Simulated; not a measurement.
# Sr2H2Ge2Ga2, PBE with spin-orbit coupling: a self-consistent calculation at fixed positions

Program: an electronic-structure code (development build), plane waves with its own PAW datasets. The cell is a known structure type with other elements put in, at an estimated volume, with no exact symmetry. It was generated, and needn't be a real material.

## Input

Lengths are in Å, energies in eV and positions fractional. Keys for the starting density, mixing and convergence are left out.

```yaml
crystal:
  lattice:
    - [4.28034451, -0.12798923, -4.98952419]
    - [-2.11837503, 3.6973556, 0.11269972]
    - [4.18156198, 0.12129521, 4.9055909]
  atoms:
    - { symbol: Sr, position: [0.004859, 0.977413, 0.990396] }
    - { symbol: Sr, position: [0.511654, 0.993174, 0.499631] }
    - { symbol: H, position: [0.375397, 0.317431, 0.282106] }
    - { symbol: H, position: [0.880008, 0.353395, 0.79569] }
    - { symbol: Ge, position: [0.456479, 0.666432, 0.877388] }
    - { symbol: Ge, position: [0.947333, 0.684368, 0.375106] }
    - { symbol: Ga, position: [0.060095, 0.364598, 0.61685] }
    - { symbol: Ga, position: [0.539118, 0.298554, 0.105708] }
kpoints:
  mp_grid: { grid: [3, 5, 3], shift: [0.0, 0.5, 0.0] }
magnetization:
  noncollinear: true
  spin_orbit: true
scf:
  occupations: { method: methfessel_paxton, width: 0.0203 }
hamiltonian:
  pseudopotentials: { kind: paw_fr }
  xc: pbe
basis:
  ecutwfc: 420
```

## Result

- Free energy: -23281.4426 eV per cell, -2910.1803 eV per atom (its zero depends on the PAW datasets)
- Energy extrapolated to zero smearing: -23281.4426 eV per cell
- Valence electrons: 76
- k-points at the start of the run: 23
- Spin: spinor wavefunctions, with every site's spin moment under 0.01 μB

Electrons near each atom are the smooth valence density's integral over a sphere (radii in Å: Sr 1.40, H 0.66, Ge 1.40, Ga 1.40). The spheres may overlap, only waves up to 11 Å⁻¹ are summed, and the values aren't ionic charges.

| Atom | Electrons |
|---|---|
| Sr 1 | 8.10 |
| Sr 2 | 8.06 |
| H 3 | 0.69 |
| H 4 | 0.68 |
| Ge 5 | 13.08 |
| Ge 6 | 13.01 |
| Ga 7 | 12.21 |
| Ga 8 | 12.25 |

Long-wave Fourier components of the smooth valence density, as its integral over the cell times exp(-iG·r), in electrons:

| h k l | d, Å | Re | Im |
|---|---|---|---|
| 0 0 1 | 5.914 | 0.71 | 0.93 |
| 1 0 0 | 5.871 | -0.61 | -0.44 |
| 1 0 -1 | 4.942 | -26.3 | 0.49 |
| 1 -1 0 | 3.987 | -1.08 | -1.42 |
| 0 1 -1 | 3.836 | 2.14 | 1.44 |
| 0 1 0 | 3.692 | -8.91 | 1.89 |
| 1 -1 1 | 3.672 | -11.4 | -2.55 |
| 1 0 1 | 3.669 | -10.3 | -1.03 |
| 1 -1 -1 | 3.031 | 39.1 | 0.00 |
| 1 0 -2 | 3.014 | 0.26 | -0.24 |
| 2 -1 0 | 3.009 | 12.4 | -3.64 |
| 2 0 -1 | 2.997 | -0.26 | 0.94 |
| 0 0 2 | 2.957 | 11.1 | 2.76 |
| 2 0 0 | 2.936 | 39.1 | 0.91 |

This state isn't known to be the ground state.
